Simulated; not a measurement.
# Nd4Ga4, PBE +U: a self-consistent calculation at fixed positions

Program: an electronic-structure code (development build), plane waves with its own PAW datasets. The cell matches entry 1522779 of the Crystallography Open Database, at 1.025 times its volume per atom.

## Input

Lengths are in Å, energies in eV and positions fractional. Keys for the starting density, mixing and convergence are left out.

```yaml
crystal:
  lattice:
    - [2.23567973, 5.66103346, 0.0]
    - [2.23567973, -5.66103346, 0.0]
    - [0.0, 0.0, -8.43257059]
  atoms:
    - { symbol: Nd, position: [0.1421, 0.8579, 0.375], spin: 3.0 }
    - { symbol: Nd, position: [0.1421, 0.8579, 0.875], spin: 3.0 }
    - { symbol: Nd, position: [0.8579, 0.1421, 0.125], spin: 3.0 }
    - { symbol: Nd, position: [0.8579, 0.1421, 0.625], spin: 3.0 }
    - { symbol: Ga, position: [0.4237, 0.5763, 0.375], spin: 0.0 }
    - { symbol: Ga, position: [0.4237, 0.5763, 0.875], spin: 0.0 }
    - { symbol: Ga, position: [0.5763, 0.4237, 0.125], spin: 0.0 }
    - { symbol: Ga, position: [0.5763, 0.4237, 0.625], spin: 0.0 }
kpoints:
  mp_grid: { grid: [4, 4, 2], shift: [0.0, 0.0, 0.5] }
magnetization:
  spin_polarized: true
scf:
  occupations: { method: fermi_dirac }
hamiltonian:
  pseudopotentials: { kind: paw }
  xc: pbe
  hubbard:
    projectors: all-electron-ortho-atomic
    sites: [{ species: Nd, l: f, u_eff: 2.87 }]
basis:
  ecutwfc: 420
```

## Result

- Free energy: -44458.5511 eV per cell, -5557.3189 eV per atom (its zero depends on the PAW datasets)
- Energy extrapolated to zero smearing: -44458.3859 eV per cell
- Valence electrons: 108
- k-points at the start of the run: 16 (the crystal's symmetry wasn't imposed)
- Spin: collinear
- Total spin moment of the cell: about 14.5 μB

Electrons near each atom are the smooth valence density's integral over a sphere (radii in Å: Nd 1.40, Ga 1.40). The spheres may overlap, only waves up to 11 Å⁻¹ are summed, and the values aren't ionic charges. The spin moments are the program's own, from other spheres that don't overlap.

| Atom | Electrons | Spin moment, μB |
|---|---|---|
| Nd 1 | 11.48 | 3.23 |
| Nd 2 | 11.48 | 3.23 |
| Nd 3 | 11.48 | 3.23 |
| Nd 4 | 11.48 | 3.23 |
| Ga 5 | 12.05 | 0.00 |
| Ga 6 | 12.05 | 0.00 |
| Ga 7 | 12.05 | 0.00 |
| Ga 8 | 12.05 | 0.00 |

Long-wave Fourier components of the smooth valence density, as its integral over the cell times exp(-iG·r), in electrons:

| h k l | d, Å | Re | Im |
|---|---|---|---|
| 1 -1 0 | 5.661 | 17.4 | 0.00 |
| 1 0 0 | 4.159 | -14.9 | 0.00 |
| 0 1 0 | 4.159 | -14.9 | 0.00 |
| 1 -1 2 | 3.381 | -2.80 | 0.00 |
| 1 -1 -2 | 3.381 | 2.80 | 0.00 |
| 0 1 2 | 2.961 | -36.6 | 0.00 |
| 0 1 -2 | 2.961 | 36.5 | 0.00 |
| 1 0 2 | 2.961 | 36.6 | 0.00 |
| 1 0 -2 | 2.961 | -36.5 | 0.00 |
| 2 -1 0 | 2.884 | -26.7 | 0.00 |
| 1 -2 0 | 2.884 | -26.7 | 0.00 |
| 2 -2 0 | 2.830 | -34.2 | 0.00 |
| 2 -1 2 | 2.380 | 39.1 | 0.00 |
| 2 -1 -2 | 2.380 | -39.2 | 0.00 |

This state isn't known to be the ground state. An open f shell has many self-consistent states, and a run often ends in a higher one.
